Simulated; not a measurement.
# Na2As4Pt2K4, r2SCAN: a self-consistent calculation at fixed positions

Program: an electronic-structure code (development build), plane waves with its own PAW datasets. The cell is a known structure type with other elements put in, at an estimated volume, with no exact symmetry. It was generated, and needn't be a real material.

## Input

Lengths are in Å, energies in eV and positions fractional. Keys for the starting density, mixing and convergence are left out.

```yaml
crystal:
  lattice:
    - [-0.00220875, 0.00616543, 6.89126355]
    - [6.83488512, 0.01837783, -0.00220474]
    - [3.43929516, 7.67722035, -3.43978611]
  atoms:
    - { symbol: Na, position: [0.243294, 0.999403, 0.991785] }
    - { symbol: Na, position: [0.756607, 0.979331, 0.022751] }
    - { symbol: As, position: [0.601009, 0.614191, 0.204178] }
    - { symbol: As, position: [0.393838, 0.392083, 0.802391] }
    - { symbol: As, position: [0.909462, 0.841553, 0.786016] }
    - { symbol: As, position: [0.075256, 0.168174, 0.200925] }
    - { symbol: Pt, position: [0.753955, 0.471972, 0.000866] }
    - { symbol: Pt, position: [0.229229, 0.502191, 0.990339] }
    - { symbol: K, position: [0.83853, 0.414319, 0.641262] }
    - { symbol: K, position: [0.18984, 0.585017, 0.356932] }
    - { symbol: K, position: [0.648253, 0.066643, 0.359152] }
    - { symbol: K, position: [0.304632, 0.951244, 0.632782] }
kpoints:
  mp_grid: { grid: [3, 3, 3], shift: [0.0, 0.0, 0.5] }
magnetization:
  spin_polarized: false
scf:
  occupations: { method: fermi_dirac }
  lower_state_search: "off"
hamiltonian:
  pseudopotentials: { kind: paw }
  xc: r2scan
basis:
  ecutwfc: 500
```

## Result

- Free energy: -53682.7016 eV per cell, -4473.5585 eV per atom (its zero depends on the PAW datasets)
- Energy extrapolated to zero smearing: -53682.5648 eV per cell
- Valence electrons: 150
- k-points at the start of the run: 14
- Spin: not polarised

Electrons near each atom are the smooth valence density's integral over a sphere (radii in Å: Na 1.40, As 1.40, Pt 1.40, K 1.40). The spheres may overlap, only waves up to 11 Å⁻¹ are summed, and the values aren't ionic charges.

| Atom | Electrons |
|---|---|
| Na 1 | 8.31 |
| Na 2 | 8.31 |
| As 3 | 13.85 |
| As 4 | 13.90 |
| As 5 | 13.87 |
| As 6 | 13.93 |
| Pt 7 | 16.70 |
| Pt 8 | 16.68 |
| K 9 | 7.83 |
| K 10 | 7.82 |
| K 11 | 7.83 |
| K 12 | 7.83 |

Long-wave Fourier components of the smooth valence density, as its integral over the cell times exp(-iG·r), in electrons:

| h k l | d, Å | Re | Im |
|---|---|---|---|
| 0 0 1 | 7.671 | 45.6 | -0.05 |
| 1 0 0 | 6.290 | 4.86 | -0.67 |
| 1 0 -1 | 6.282 | -1.66 | -2.04 |
| 0 1 1 | 6.256 | -22.9 | -3.16 |
| 0 1 0 | 6.231 | -21.0 | -2.28 |
| 1 -1 -1 | 4.854 | -1.98 | 0.24 |
| 1 1 0 | 4.851 | 5.65 | -0.23 |
| 1 0 1 | 4.110 | 6.93 | 2.76 |
| 1 1 1 | 4.110 | -23.2 | -0.43 |
| 1 -1 -2 | 4.107 | -30.0 | -0.68 |
| 0 1 2 | 4.105 | -10.3 | -6.70 |
| 1 0 -2 | 4.103 | -6.93 | 2.94 |
| 1 -1 0 | 4.097 | 21.8 | 1.57 |
| 1 1 -1 | 4.091 | 28.0 | 0.22 |

This state isn't known to be the ground state.
